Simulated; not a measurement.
# KSi3Se7, a composed functional: a self-consistent calculation at fixed positions

Program: an electronic-structure code (development build), plane waves with its own PAW datasets. The cell is a known structure type with other elements put in, at an estimated volume, with no exact symmetry. It was generated, and needn't be a real material.

## Input

Lengths are in Å, energies in eV and positions fractional. Keys for the starting density, mixing and convergence are left out.

```yaml
crystal:
  lattice:
    - [-0.11995859, 5.18943866, 0.03898017]
    - [5.52046981, -2.69138376, 4.1696562]
    - [5.70341829, 2.43408364, -4.56554904]
  atoms:
    - { symbol: K, position: [0.991676, 0.995423, 0.99773] }
    - { symbol: Si, position: [0.394948, 0.626079, 0.845926] }
    - { symbol: Si, position: [0.380879, 0.130495, 0.390465] }
    - { symbol: Si, position: [0.094441, 0.593716, 0.412216] }
    - { symbol: Se, position: [0.705178, 0.804704, 0.389406] }
    - { symbol: Se, position: [0.701533, 0.604191, 0.200122] }
    - { symbol: Se, position: [0.038572, 0.271984, 0.191134] }
    - { symbol: Se, position: [0.050476, 0.814241, 0.723845] }
    - { symbol: Se, position: [0.486373, 0.293051, 0.719185] }
    - { symbol: Se, position: [0.080718, 0.290216, 0.710581] }
    - { symbol: Se, position: [0.434181, 0.940229, 0.058592] }
kpoints:
  mp_grid: { grid: [4, 3, 3], shift: [0.5, 0.5, 0.0] }
magnetization:
  spin_polarized: false
scf:
  occupations: { method: fermi_dirac, width: 0.0421 }
  lower_state_search: "off"
hamiltonian:
  pseudopotentials: { kind: paw }
  xc:
    exchange: { pbe: { weight: 1.0, kappa: 0.96, mu: 0.2244 } }
    correlation: lyp
basis:
  ecutwfc: 420
```

## Result

- Free energy: -41764.0144 eV per cell, -3796.7286 eV per atom (its zero depends on the PAW datasets)
- Energy extrapolated to zero smearing: -41763.9891 eV per cell
- Valence electrons: 133
- k-points at the start of the run: 18
- Spin: not polarised

Electrons near each atom are the smooth valence density's integral over a sphere (radii in Å: K 1.40, Si 1.40, Se 1.40). The spheres may overlap, only waves up to 11 Å⁻¹ are summed, and the values aren't ionic charges.

| Atom | Electrons |
|---|---|
| K 1 | 8.41 |
| Si 2 | 2.64 |
| Si 3 | 2.63 |
| Si 4 | 2.67 |
| Se 5 | 15.10 |
| Se 6 | 15.07 |
| Se 7 | 14.82 |
| Se 8 | 14.86 |
| Se 9 | 15.22 |
| Se 10 | 15.22 |
| Se 11 | 14.93 |

Long-wave Fourier components of the smooth valence density, as its integral over the cell times exp(-iG·r), in electrons:

| h k l | d, Å | Re | Im |
|---|---|---|---|
| 0 0 1 | 7.142 | 8.19 | -0.14 |
| 0 1 0 | 6.677 | 8.41 | 0.58 |
| 0 1 1 | 5.597 | 29.2 | -0.79 |
| 1 -1 0 | 4.788 | 24.0 | 0.18 |
| 1 0 1 | 4.626 | 24.4 | 0.21 |
| 1 0 0 | 4.486 | 9.37 | 1.45 |
| 1 -1 1 | 4.438 | 9.58 | -2.92 |
| 0 1 -1 | 4.379 | -5.10 | -4.17 |
| 1 -1 -1 | 3.635 | -28.3 | 3.15 |
| 0 0 2 | 3.571 | -34.2 | -21.3 |
| 0 1 2 | 3.522 | 6.18 | 21.7 |
| 1 -2 0 | 3.484 | -29.1 | -3.61 |
| 1 0 2 | 3.471 | -28.3 | -5.50 |
| 1 1 1 | 3.380 | -27.5 | 4.52 |

This state isn't known to be the ground state.
